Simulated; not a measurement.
# Zn2Si2Nd2, a composed functional +U: a self-consistent calculation at fixed positions

Program: an electronic-structure code (development build), plane waves with its own PAW datasets. The cell is a known structure type with other elements put in, at an estimated volume. It was generated, and needn't be a real material.

## Input

Lengths are in Å, energies in eV and positions fractional. Keys for the starting density, mixing and convergence are left out.

```yaml
crystal:
  lattice:
    - [2.098456, 3.63463, 0.0]
    - [-2.098456, 3.63463, 0.0]
    - [0.0, 0.0, 8.405529]
  atoms:
    - { symbol: Zn, position: [0.3333, 0.3334, 0.25] }
    - { symbol: Zn, position: [0.6666, 0.6667, 0.75] }
    - { symbol: Si, position: [0.3333, 0.3334, 0.75] }
    - { symbol: Si, position: [0.6666, 0.6667, 0.25] }
    - { symbol: Nd, position: [0.0, 0.0, 0.0] }
    - { symbol: Nd, position: [0.0, 0.0, 0.5] }
kpoints:
  mp_grid: { grid: [5, 5, 2], shift: [0.0, 0.0, 0.5] }
magnetization:
  spin_polarized: false
scf:
  occupations: { method: fermi_dirac }
hamiltonian:
  pseudopotentials: { kind: paw }
  xc: { exchange: slater, correlation: pbe }
  hubbard:
    projectors: all-electron-ortho-atomic
    sites: [{ species: Nd, l: f, u_eff: 6.14 }]
basis:
  ecutwfc: 420
```

## Result

- Free energy: -21760.3361 eV per cell, -3626.7227 eV per atom (its zero depends on the PAW datasets)
- Energy extrapolated to zero smearing: -21760.1937 eV per cell
- Valence electrons: 60
- k-points at the start of the run: 25 (the crystal's symmetry wasn't imposed)
- Spin: not polarised

Electrons near each atom are the smooth valence density's integral over a sphere (radii in Å: Zn 1.40, Si 1.40, Nd 1.40). The spheres may overlap, only waves up to 11 Å⁻¹ are summed, and the values aren't ionic charges.

| Atom | Electrons |
|---|---|
| Zn 1 | 11.57 |
| Zn 2 | 11.57 |
| Si 3 | 3.36 |
| Si 4 | 3.36 |
| Nd 5 | 11.47 |
| Nd 6 | 11.47 |

Eigenvalues of the Hubbard occupation matrices (for one spin):

- Nd 5 4f: 0.00 0.00 0.00 0.00 0.01 0.69 0.99
- Nd 6 4f: 0.00 0.00 0.00 0.00 0.01 0.69 0.99

Long-wave Fourier components of the smooth valence density, as the integral over the cell of the density times exp(-iG·r), in electrons:

| h k l | d, Å | Re | Im |
|---|---|---|---|
| 0 0 2 | 4.203 | -5.55 | 0.00 |
| 0 1 0 | 3.635 | 5.14 | 0.00 |
| 1 0 0 | 3.635 | 5.14 | 0.00 |
| 1 1 0 | 3.635 | 5.14 | 0.00 |
| 0 1 1 | 3.336 | -13.0 | 0.00 |
| 0 1 -1 | 3.336 | 13.0 | 0.00 |
| 1 0 1 | 3.336 | -13.0 | 0.00 |
| 1 0 -1 | 3.336 | 13.0 | 0.00 |
| 1 1 1 | 3.336 | 13.0 | 0.00 |
| 1 1 -1 | 3.336 | -13.0 | 0.00 |
| 0 1 2 | 2.749 | 20.3 | 0.00 |
| 0 1 -2 | 2.749 | 20.3 | 0.00 |
| 1 0 2 | 2.749 | 20.3 | 0.00 |
| 1 0 -2 | 2.749 | 20.3 | 0.00 |

This state isn't known to be the ground state. Spin polarisation was switched off, and a magnetic state may lie much lower.
